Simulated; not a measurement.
# K2Sb2Mn2, a composed functional: a self-consistent calculation at fixed positions

Program: an electronic-structure code (development build), plane waves with its own PAW datasets. The cell is strained, with displaced atoms. It was generated, and needn't be a real material.

## Input

Lengths are in Å, energies in eV and positions fractional. Keys for the starting density, mixing and convergence are left out.

```yaml
crystal:
  lattice:
    - [4.577507, 0.041372, 0.01336]
    - [0.041372, 4.484485, 0.028557]
    - [0.023438, 0.050099, 7.987492]
  atoms:
    - { symbol: K, position: [0.025403, 0.499584, 0.64692], spin: 0.0 }
    - { symbol: K, position: [0.495834, 0.034216, 0.334446], spin: 0.0 }
    - { symbol: Sb, position: [0.995586, 0.492612, 0.205708], spin: 0.0 }
    - { symbol: Sb, position: [0.529021, 0.981339, 0.795022], spin: 0.0 }
    - { symbol: Mn, position: [0.017435, 0.011892, 0.998045], spin: 4.5 }
    - { symbol: Mn, position: [0.508376, 0.487651, 0.97817], spin: -4.5 }
kpoints:
  mp_grid: { grid: [2, 2, 1], shift: [0, 0, 0] }
magnetization:
  spin_polarized: true
scf:
  occupations: { method: cold, width: 0.0168 }
hamiltonian:
  pseudopotentials: { kind: paw }
  xc:
    exchange: pbe
    correlation: pbe
    exx: { coeff: 0.242, omega: 0.242 }
basis:
  ecutwfc: 420
```

## Result

The hybrid ran on the mesh above. Its free energy and density were then corrected to a 4×4×3 mesh, by adding the change that a PBE run showed between the two meshes.

- Free energy: -23853.3538 eV per cell, -3975.5590 eV per atom (its zero depends on the PAW datasets)
- Valence electrons: 78
- k-points at the start of the run: 4
- Spin: collinear
- Total spin moment of the cell: about 0.0 μB

Electrons near each atom are the smooth valence density's integral over a sphere (radii in Å: K 1.40, Sb 1.40, Mn 1.40). The spheres may overlap, only waves up to 11 Å⁻¹ are summed, and the values aren't ionic charges. The spin moments are the program's own, from other spheres that don't overlap.

| Atom | Electrons | Spin moment, μB |
|---|---|---|
| K 1 | 7.87 | 0.00 |
| K 2 | 7.89 | 0.00 |
| Sb 3 | 13.29 | 0.00 |
| Sb 4 | 13.36 | 0.00 |
| Mn 5 | 13.96 | 4.33 |
| Mn 6 | 13.99 | -4.27 |

Long-wave Fourier components of the smooth valence density, as its integral over the cell times exp(-iG·r), in electrons:

| h k l | d, Å | Re | Im |
|---|---|---|---|
| 0 0 1 | 7.987 | 26.8 | 1.53 |
| 1 0 0 | 4.577 | 0.04 | 0.53 |
| 0 1 0 | 4.484 | -0.21 | -2.50 |
| 0 0 2 | 3.994 | -0.18 | 3.02 |
| 1 0 1 | 3.981 | -1.54 | -11.5 |
| 1 0 -1 | 3.961 | 0.54 | 12.7 |
| 0 1 1 | 3.931 | -1.89 | 8.37 |
| 0 1 -1 | 3.889 | 3.48 | -10.1 |
| 1 1 0 | 3.232 | -8.26 | 0.05 |
| 1 -1 0 | 3.174 | -7.50 | 0.80 |
| 1 0 2 | 3.018 | -0.23 | -23.1 |
| 1 1 1 | 3.010 | 20.0 | -0.79 |
| 0 1 2 | 3.001 | -0.19 | 14.5 |
| 1 0 -2 | 3.001 | 2.80 | 19.3 |

This state isn't known to be the ground state.
